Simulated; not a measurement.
# NBa2H, a composed functional: a self-consistent calculation at fixed positions

Program: an electronic-structure code (development build), plane waves with its own PAW datasets. The cell matches entry 4030485 of the Crystallography Open Database, at 1.004 times its volume per atom.

## Input

Lengths are in Å, energies in eV and positions fractional. Keys for the starting density, mixing and convergence are left out.

```yaml
crystal:
  lattice:
    - [4.030669, 0.0, 0.0]
    - [-2.015335, 3.490664, 0.0]
    - [0.0, -2.327106, 6.838922]
  atoms:
    - { symbol: "N", position: [0.5, 0.0, 0.5] }
    - { symbol: Ba, position: [0.24004, 0.48008, 0.72012] }
    - { symbol: Ba, position: [0.75996, 0.51992, 0.27988] }
    - { symbol: H, position: [0.0, 0.0, 0.0] }
kpoints:
  mp_grid: { grid: [3, 3, 2], shift: [0, 0, 0] }
magnetization:
  spin_polarized: false
scf:
  occupations: { method: fermi_dirac }
hamiltonian:
  pseudopotentials: { kind: paw }
  xc:
    exchange: pbe
    correlation: pbe
    exx: [{ coeff: 0.194, omega: 0.772 }, { coeff: 0.101 }]
basis:
  ecutwfc: 420
```

## Result

The hybrid ran on the mesh above. Its free energy and density were then corrected to a 5×5×3 mesh, by adding the change that a PBE run showed between the two meshes.

- Free energy: -12307.1553 eV per cell, -3076.7888 eV per atom (its zero depends on the PAW datasets)
- Valence electrons: 26
- k-points at the start of the run: 8
- Spin: not polarised

Electrons near each atom are the smooth valence density's integral over a sphere (radii in Å: N 1.02, Ba 1.40, H 0.66). The spheres may overlap, only waves up to 11 Å⁻¹ are summed, and the values aren't ionic charges.

| Atom | Electrons |
|---|---|
| N 1 | 4.66 |
| Ba 2 | 7.41 |
| Ba 3 | 7.41 |
| H 4 | 0.61 |

Long-wave Fourier components of the smooth valence density, as its integral over the cell times exp(-iG·r), in electrons:

| h k l | d, Å | Re | Im |
|---|---|---|---|
| 0 0 1 | 6.839 | -6.90 | 0.00 |
| 1 0 0 | 3.441 | -2.57 | 0.00 |
| 0 1 -1 | 3.441 | -2.57 | 0.00 |
| 1 -1 0 | 3.441 | -2.57 | 0.00 |
| 0 0 2 | 3.420 | -3.10 | 0.00 |
| 1 0 -1 | 3.305 | -3.31 | 0.00 |
| 0 1 0 | 3.305 | -3.31 | 0.00 |
| 1 -1 1 | 3.305 | -3.31 | 0.00 |
| 0 1 -2 | 2.886 | 10.5 | 0.00 |
| 1 0 1 | 2.886 | 10.5 | 0.00 |
| 1 -1 -1 | 2.886 | 10.5 | 0.00 |
| 0 1 1 | 2.659 | -0.79 | 0.00 |
| 1 0 -2 | 2.659 | -0.79 | 0.00 |
| 1 -1 2 | 2.659 | -0.79 | 0.00 |

This state isn't known to be the ground state.
